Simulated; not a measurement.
# TeBr2O2H4, a composed functional: a self-consistent calculation at fixed positions

Program: an electronic-structure code (development build), plane waves with its own PAW datasets. The cell is a known structure type with other elements put in, at an estimated volume. It was generated, and needn't be a real material.

## Input

Lengths are in Å, energies in eV and positions fractional. Keys for the starting density, mixing and convergence are left out.

```yaml
crystal:
  lattice:
    - [3.887665, 4.584023, 0.0]
    - [3.887665, -4.584023, 0.0]
    - [0.508527, 0.0, -3.811216]
  atoms:
    - { symbol: Te, position: [0.0, 0.0, 0.0] }
    - { symbol: Br, position: [0.2385, 0.2385, 0.4384] }
    - { symbol: Br, position: [0.7615, 0.7615, 0.5616] }
    - { symbol: O, position: [0.2396, 0.7604, 0.0] }
    - { symbol: O, position: [0.7604, 0.2396, 0.0] }
    - { symbol: H, position: [0.399, 0.781, 0.861] }
    - { symbol: H, position: [0.219, 0.601, 0.139] }
    - { symbol: H, position: [0.601, 0.219, 0.139] }
    - { symbol: H, position: [0.781, 0.399, 0.861] }
kpoints:
  mp_grid: { grid: [2, 2, 4], shift: [0, 0, 0] }
magnetization:
  spin_polarized: false
scf:
  occupations: { method: fermi_dirac }
hamiltonian:
  pseudopotentials: { kind: paw }
  xc: { preset: r2scan0, exx: 0.219 }
basis:
  ecutwfc: 500
```

## Result

The hybrid ran on the mesh above. Its free energy and density were then corrected to a 3×3×5 mesh, by adding the change that an r2SCAN run showed between the two meshes.

- Free energy: -13776.2797 eV per cell, -1530.6977 eV per atom (its zero depends on the PAW datasets)
- Valence electrons: 46
- k-points at the start of the run: 9
- Spin: not polarised

Electrons near each atom are the smooth valence density's integral over a sphere (radii in Å: Te 1.40, Br 1.40, O 0.95, H 0.66). The spheres may overlap, only waves up to 11 Å⁻¹ are summed, and the values aren't ionic charges.

| Atom | Electrons |
|---|---|
| Te 1 | 14.14 |
| Br 2 | 6.20 |
| Br 3 | 6.20 |
| O 4 | 5.94 |
| O 5 | 5.94 |
| H 6 | 0.86 |
| H 7 | 0.86 |
| H 8 | 0.86 |
| H 9 | 0.86 |

Long-wave Fourier components of the smooth valence density, as its integral over the cell times exp(-iG·r), in electrons:

| h k l | d, Å | Re | Im |
|---|---|---|---|
| 0 1 0 | 5.899 | 14.0 | 0.00 |
| 1 0 0 | 5.899 | 14.0 | 0.00 |
| 1 -1 0 | 4.584 | 9.35 | 0.00 |
| 1 1 0 | 3.853 | 14.2 | 0.00 |
| 0 0 1 | 3.811 | 15.2 | 0.00 |
| 0 1 1 | 3.360 | 6.96 | 0.00 |
| 1 0 1 | 3.360 | 6.96 | 0.00 |
| 0 1 -1 | 3.063 | 11.7 | 0.00 |
| 1 0 -1 | 3.063 | 11.7 | 0.00 |
| 0 2 0 | 2.950 | -5.77 | 0.00 |
| 2 0 0 | 2.950 | -5.77 | 0.00 |
| 1 -1 1 | 2.931 | -5.55 | 0.00 |
| 1 -1 -1 | 2.931 | -5.55 | 0.00 |
| 1 1 1 | 2.909 | 24.1 | 0.00 |

This state isn't known to be the ground state.
